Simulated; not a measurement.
# Sr2CuO4, a composed functional: a self-consistent calculation at fixed positions

Program: an electronic-structure code (development build), plane waves with its own PAW datasets. The cell is a known structure type with other elements put in, at an estimated volume. It was generated, and needn't be a real material.

## Input

Lengths are in Å, energies in eV and positions fractional. Keys for the starting density, mixing and convergence are left out.

```yaml
crystal:
  lattice:
    - [0.0, 3.76362153, 0.0]
    - [3.76362153, 0.0, 0.0]
    - [1.88181076, 1.88181076, -6.20942975]
  atoms:
    - { symbol: Sr, position: [0.356, 0.356, 0.288] }
    - { symbol: Sr, position: [0.644, 0.644, 0.712] }
    - { symbol: Cu, position: [0.0, 0.0, 0.0] }
    - { symbol: O, position: [0.5, 0.0, 0.0] }
    - { symbol: O, position: [0.0, 0.5, 0.0] }
    - { symbol: O, position: [0.157, 0.157, 0.686] }
    - { symbol: O, position: [0.843, 0.843, 0.314] }
kpoints:
  mp_grid: { grid: [5, 5, 3], shift: [0.0, 0.0, 0.0] }
magnetization:
  spin_polarized: false
scf:
  occupations: { method: fermi_dirac }
  lower_state_search: "off"
hamiltonian:
  pseudopotentials: { kind: paw }
  xc: { exchange: r2scan, correlation: pbesol }
basis:
  ecutwfc: 500
```

## Result

- Free energy: -16043.3649 eV per cell, -2291.9093 eV per atom (its zero depends on the PAW datasets)
- Energy extrapolated to zero smearing: -16043.3354 eV per cell
- Valence electrons: 63
- k-points at the start of the run: 24
- Spin: not polarised

Electrons near each atom are the smooth valence density's integral over a sphere (radii in Å: Sr 1.40, Cu 1.40, O 0.95). The spheres may overlap, only waves up to 11 Å⁻¹ are summed, and the values aren't ionic charges.

| Atom | Electrons |
|---|---|
| Sr 1 | 8.12 |
| Sr 2 | 8.12 |
| Cu 3 | 19.89 |
| O 4 | 5.73 |
| O 5 | 5.73 |
| O 6 | 5.66 |
| O 7 | 5.66 |

Long-wave Fourier components of the smooth valence density, as its integral over the cell times exp(-iG·r), in electrons:

| h k l | d, Å | Re | Im |
|---|---|---|---|
| 0 0 1 | 6.209 | 20.7 | 0.00 |
| 0 1 0 | 3.602 | 13.9 | 0.00 |
| 0 1 1 | 3.602 | 13.9 | 0.00 |
| 1 0 0 | 3.602 | 13.9 | 0.00 |
| 1 0 1 | 3.602 | 13.9 | 0.00 |
| 0 0 2 | 3.105 | 8.50 | 0.00 |
| 0 1 2 | 2.785 | 13.0 | 0.00 |
| 0 1 -1 | 2.785 | 13.0 | 0.00 |
| 1 0 2 | 2.785 | 13.0 | 0.00 |
| 1 0 -1 | 2.785 | 13.0 | 0.00 |
| 1 1 1 | 2.661 | 21.5 | 0.00 |
| 1 -1 0 | 2.661 | 21.5 | 0.00 |
| 1 -1 1 | 2.446 | 0.44 | 0.00 |
| 1 -1 -1 | 2.446 | 0.44 | 0.00 |

This state isn't known to be the ground state.
